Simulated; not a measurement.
# Li3LaAg2, HSE06: a self-consistent calculation at fixed positions

Program: an electronic-structure code (development build), plane waves with its own PAW datasets. The cell is a known structure type with other elements put in, at an estimated volume. It was generated, and needn't be a real material.

## Input

Lengths are in Å, energies in eV and positions fractional. Keys for the starting density, mixing and convergence are left out.

```yaml
crystal:
  lattice:
    - [4.390546, 0.0, 0.0]
    - [-2.195273, 3.802328, 0.0]
    - [0.0, 0.0, 7.044953]
  atoms:
    - { symbol: Li, position: [0.3333, 0.6667, 0.646] }
    - { symbol: Li, position: [0.6667, 0.3333, 0.354] }
    - { symbol: Li, position: [0.0, 0.0, 0.5] }
    - { symbol: La, position: [0.0, 0.0, 0.0] }
    - { symbol: Ag, position: [0.3333, 0.6667, 0.25575] }
    - { symbol: Ag, position: [0.6667, 0.3333, 0.74425] }
kpoints:
  mp_grid: { grid: [3, 3, 2], shift: [0, 0, 0] }
magnetization:
  spin_polarized: false
scf:
  occupations: { method: fermi_dirac }
hamiltonian:
  pseudopotentials: { kind: paw }
  xc: hse06
basis:
  ecutwfc: 420
```

## Result

The hybrid ran on the mesh above. Its free energy and density were then corrected to a 5×5×3 mesh, by adding the change that a PBE run showed between the two meshes.

- Free energy: -22057.0129 eV per cell, -3676.1688 eV per atom (its zero depends on the PAW datasets)
- Valence electrons: 58
- k-points at the start of the run: 8
- Spin: not polarised

Electrons near each atom are the smooth valence density's integral over a sphere (radii in Å: Li 1.40, La 1.40, Ag 1.40). The spheres may overlap, only waves up to 11 Å⁻¹ are summed, and the values aren't ionic charges.

| Atom | Electrons |
|---|---|
| Li 1 | 2.85 |
| Li 2 | 2.85 |
| Li 3 | 2.67 |
| La 4 | 8.13 |
| Ag 5 | 18.17 |
| Ag 6 | 18.17 |

Long-wave Fourier components of the smooth valence density, as its integral over the cell times exp(-iG·r), in electrons:

| h k l | d, Å | Re | Im |
|---|---|---|---|
| 0 0 1 | 7.045 | 1.71 | 0.00 |
| 0 1 0 | 3.802 | -9.11 | 0.00 |
| 1 0 0 | 3.802 | -9.11 | 0.00 |
| 1 -1 0 | 3.802 | -9.13 | 0.00 |
| 0 0 2 | 3.522 | -22.0 | 0.00 |
| 0 1 1 | 3.346 | 25.2 | 0.00 |
| 0 1 -1 | 3.346 | -16.4 | 0.00 |
| 1 0 1 | 3.346 | -16.4 | 0.00 |
| 1 0 -1 | 3.346 | 25.2 | 0.00 |
| 1 -1 1 | 3.346 | 25.2 | 0.00 |
| 1 -1 -1 | 3.346 | -16.4 | 0.00 |
| 0 1 2 | 2.584 | 17.7 | 0.00 |
| 0 1 -2 | 2.584 | 14.8 | 0.00 |
| 1 0 2 | 2.584 | 14.8 | 0.00 |

This state isn't known to be the ground state.
